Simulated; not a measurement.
# Rb2Re2O8, a composed functional: a self-consistent calculation at fixed positions

Program: an electronic-structure code (development build), plane waves with its own PAW datasets. The cell is a known structure type with other elements put in, then strained and with its atoms displaced. It was generated, and needn't be a real material.

## Input

Lengths are in Å, energies in eV and positions fractional. Keys for the starting density, mixing and convergence are left out.

```yaml
crystal:
  lattice:
    - [-0.035687, 5.787389, 0.073506]
    - [5.673966, -0.035687, -0.056867]
    - [2.882322, 2.794181, -6.592103]
  atoms:
    - { symbol: Rb, position: [0.125551, 0.366521, 0.26135] }
    - { symbol: Rb, position: [0.880042, 0.631017, 0.744426] }
    - { symbol: Re, position: [0.378716, 0.125106, 0.748146] }
    - { symbol: Re, position: [0.634213, 0.870914, 0.254939] }
    - { symbol: O, position: [0.425973, 0.270577, 0.901828] }
    - { symbol: O, position: [0.769836, 0.674348, 0.408637] }
    - { symbol: O, position: [0.182579, 0.819536, 0.905412] }
    - { symbol: O, position: [0.318994, 0.925847, 0.394435] }
    - { symbol: O, position: [0.576504, 0.733809, 0.089781] }
    - { symbol: O, position: [0.227543, 0.31552, 0.595489] }
    - { symbol: O, position: [0.823839, 0.173832, 0.090601] }
    - { symbol: O, position: [0.682793, 0.092108, 0.586841] }
kpoints:
  mp_grid: { grid: [4, 4, 3], shift: [0.0, 0.5, 0.0] }
magnetization:
  spin_polarized: false
scf:
  occupations: { method: fermi_dirac, width: 0.0105 }
  lower_state_search: "off"
hamiltonian:
  pseudopotentials: { kind: paw }
  xc: { exchange: r2scan, correlation: pbesol }
basis:
  ecutwfc: 500
```

## Result

- Free energy: -32917.9882 eV per cell, -2743.1657 eV per atom (its zero depends on the PAW datasets)
- Energy extrapolated to zero smearing: -32917.9882 eV per cell
- Valence electrons: 96
- k-points at the start of the run: 24
- Spin: not polarised

Electrons near each atom are the smooth valence density's integral over a sphere (radii in Å: Rb 1.40, Re 1.40, O 0.95). The spheres may overlap, only waves up to 11 Å⁻¹ are summed, and the values aren't ionic charges.

| Atom | Electrons |
|---|---|
| Rb 1 | 7.50 |
| Rb 2 | 7.50 |
| Re 3 | 15.02 |
| Re 4 | 14.95 |
| O 5 | 5.72 |
| O 6 | 5.80 |
| O 7 | 5.72 |
| O 8 | 5.64 |
| O 9 | 5.65 |
| O 10 | 5.74 |
| O 11 | 5.73 |
| O 12 | 5.68 |

Long-wave Fourier components of the smooth valence density, as the integral over the cell of the density times exp(-iG·r), in electrons:

| h k l | d, Å | Re | Im |
|---|---|---|---|
| 0 0 1 | 6.598 | -1.18 | -0.05 |
| 1 0 0 | 5.348 | -14.8 | 0.47 |
| 1 0 1 | 5.251 | 14.1 | -0.76 |
| 0 1 1 | 5.249 | 15.3 | 0.36 |
| 0 1 0 | 5.175 | 15.6 | -0.44 |
| 1 -1 0 | 4.075 | 0.51 | -0.38 |
| 1 1 1 | 4.026 | 0.49 | 0.26 |
| 1 0 -1 | 3.544 | -15.4 | 0.09 |
| 1 -1 -1 | 3.517 | -31.6 | 1.31 |
| 0 1 2 | 3.509 | -14.8 | -0.23 |
| 1 0 2 | 3.460 | 14.6 | 0.64 |
| 0 1 -1 | 3.444 | -14.4 | 1.30 |
| 1 1 0 | 3.442 | -29.7 | 0.26 |
| 1 1 2 | 3.432 | 30.4 | -0.96 |

This state isn't known to be the ground state.
